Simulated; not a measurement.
# Sb2Na2Ti2O, PBE with spin-orbit coupling: a self-consistent calculation at fixed positions

Program: an electronic-structure code (development build), plane waves with its own PAW datasets. The cell is strained, with displaced atoms. It was generated, and needn't be a real material.

## Input

Lengths are in Å, energies in eV and positions fractional. Keys for the starting density, mixing and convergence are left out.

```yaml
crystal:
  lattice:
    - [-0.026658, 4.118857, -0.131839]
    - [4.181165, -0.026658, -0.049774]
    - [2.176486, 2.308945, -8.413515]
  atoms:
    - { symbol: Sb, position: [0.090855, 0.065237, 0.777832] }
    - { symbol: Sb, position: [0.87816, 0.875204, 0.24335] }
    - { symbol: Na, position: [0.304785, 0.340788, 0.337367] }
    - { symbol: Na, position: [0.67314, 0.634802, 0.64596] }
    - { symbol: Ti, position: [0.483334, 0.99014, 0.024789] }
    - { symbol: Ti, position: [0.976033, 0.486891, 0.991728] }
    - { symbol: O, position: [0.522141, 0.547666, 0.997682] }
kpoints:
  mp_grid: { grid: [5, 5, 2], shift: [0.0, 0.5, 0.0] }
magnetization:
  noncollinear: true
  spin_orbit: true
scf:
  occupations: { method: fermi_dirac, width: 0.0178 }
hamiltonian:
  pseudopotentials: { kind: paw_fr }
  xc: pbe
basis:
  ecutwfc: 420
```

## Result

- Free energy: -21517.6849 eV per cell, -3073.9550 eV per atom (its zero depends on the PAW datasets)
- Energy extrapolated to zero smearing: -21517.6808 eV per cell
- Valence electrons: 78
- k-points at the start of the run: 26
- Spin: spinor wavefunctions, with every site's spin moment under 0.01 μB

Electrons near each atom are the smooth valence density's integral over a sphere (radii in Å: Sb 1.40, Na 1.40, Ti 1.40, O 0.95). The spheres may overlap, only waves up to 11 Å⁻¹ are summed, and the values aren't ionic charges.

| Atom | Electrons |
|---|---|
| Sb 1 | 13.33 |
| Sb 2 | 13.34 |
| Na 3 | 8.34 |
| Na 4 | 8.28 |
| Ti 5 | 11.22 |
| Ti 6 | 11.29 |
| O 7 | 5.75 |

Long-wave Fourier components of the smooth valence density, as its integral over the cell times exp(-iG·r), in electrons:

| h k l | d, Å | Re | Im |
|---|---|---|---|
| 0 0 1 | 8.308 | 21.2 | -1.76 |
| 0 0 2 | 4.154 | -4.42 | 0.66 |
| 0 1 1 | 4.077 | 4.81 | 0.50 |
| 1 0 1 | 4.053 | 2.58 | 2.43 |
| 0 1 0 | 4.030 | 4.22 | 4.01 |
| 1 0 0 | 3.934 | 6.06 | 2.35 |
| 1 0 2 | 3.407 | -3.59 | 7.10 |
| 0 1 2 | 3.376 | -4.94 | -0.49 |
| 0 1 -1 | 3.298 | 0.43 | 1.00 |
| 1 0 -1 | 3.205 | -0.71 | -1.89 |
| 1 -1 0 | 2.952 | 20.3 | -1.77 |
| 1 1 1 | 2.911 | 19.5 | 2.37 |
| 1 -1 1 | 2.807 | -11.2 | 0.01 |
| 1 1 2 | 2.802 | -18.9 | -5.28 |

A later search on this cell and these settings reached a state 1.8 meV per atom lower, so the state above isn't the ground state.
